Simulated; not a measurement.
# Sn4Zr2, a composed functional: a self-consistent calculation at fixed positions

Program: an electronic-structure code (development build), plane waves with its own PAW datasets. The cell is a known structure type with other elements put in, at an estimated volume, with no exact symmetry. It was generated, and needn't be a real material.

## Input

Lengths are in Å, energies in eV and positions fractional. Keys for the starting density, mixing and convergence are left out.

```yaml
crystal:
  lattice:
    - [4.21237174, 0.07423809, -0.10974632]
    - [1.95949386, -8.11749889, -0.11011207]
    - [0.10891561, -0.02774321, -4.06440661]
  atoms:
    - { symbol: Sn, position: [0.756235, 0.503537, 0.805554] }
    - { symbol: Sn, position: [0.264756, 0.490606, 0.309073] }
    - { symbol: Zr, position: [0.08512, 0.806848, 0.708869] }
    - { symbol: Zr, position: [0.905889, 0.241962, 0.271232] }
    - { symbol: Sn, position: [0.461873, 0.140388, 0.732165] }
    - { symbol: Sn, position: [0.590366, 0.89925, 0.290252] }
kpoints:
  mp_grid: { grid: [5, 3, 5], shift: [0.0, 0.0, 0.5] }
magnetization:
  spin_polarized: false
scf:
  occupations: { method: cold, width: 0.108 }
  lower_state_search: "off"
hamiltonian:
  pseudopotentials: { kind: paw }
  xc:
    exchange: { pbe: { weight: 1.0, kappa: 0.628, mu: 0.1486 } }
    correlation: lda
basis:
  ecutwfc: 420
```

## Result

- Free energy: -32432.0376 eV per cell, -5405.3396 eV per atom (its zero depends on the PAW datasets)
- Energy extrapolated to zero smearing: -32432.0384 eV per cell
- Valence electrons: 80
- k-points at the start of the run: 38
- Spin: not polarised

Electrons near each atom are the smooth valence density's integral over a sphere (radii in Å: Sn 1.40, Zr 1.40). The spheres may overlap, only waves up to 11 Å⁻¹ are summed, and the values aren't ionic charges.

| Atom | Electrons |
|---|---|
| Sn 1 | 12.46 |
| Sn 2 | 12.48 |
| Zr 3 | 10.01 |
| Zr 4 | 10.14 |
| Sn 5 | 12.49 |
| Sn 6 | 12.51 |

Long-wave Fourier components of the smooth valence density, as its integral over the cell times exp(-iG·r), in electrons:

| h k l | d, Å | Re | Im |
|---|---|---|---|
| 0 1 0 | 8.150 | -2.87 | -3.45 |
| 1 0 0 | 4.109 | -5.55 | 3.56 |
| 0 2 0 | 4.075 | 7.39 | 4.88 |
| 0 0 1 | 4.060 | -7.02 | 0.07 |
| 1 1 0 | 4.037 | -7.67 | 4.01 |
| 0 1 1 | 3.656 | -4.78 | -0.51 |
| 0 1 -1 | 3.612 | -1.48 | -1.69 |
| 1 -1 0 | 3.386 | -10.7 | -0.65 |
| 1 2 0 | 3.269 | -13.3 | 5.14 |
| 1 0 1 | 2.960 | -1.94 | 4.96 |
| 1 1 1 | 2.945 | 2.44 | -4.89 |
| 0 2 1 | 2.898 | 13.6 | -4.61 |
| 0 2 -1 | 2.855 | -10.9 | -0.06 |
| 1 0 -1 | 2.821 | 3.97 | 5.11 |

This state isn't known to be the ground state.
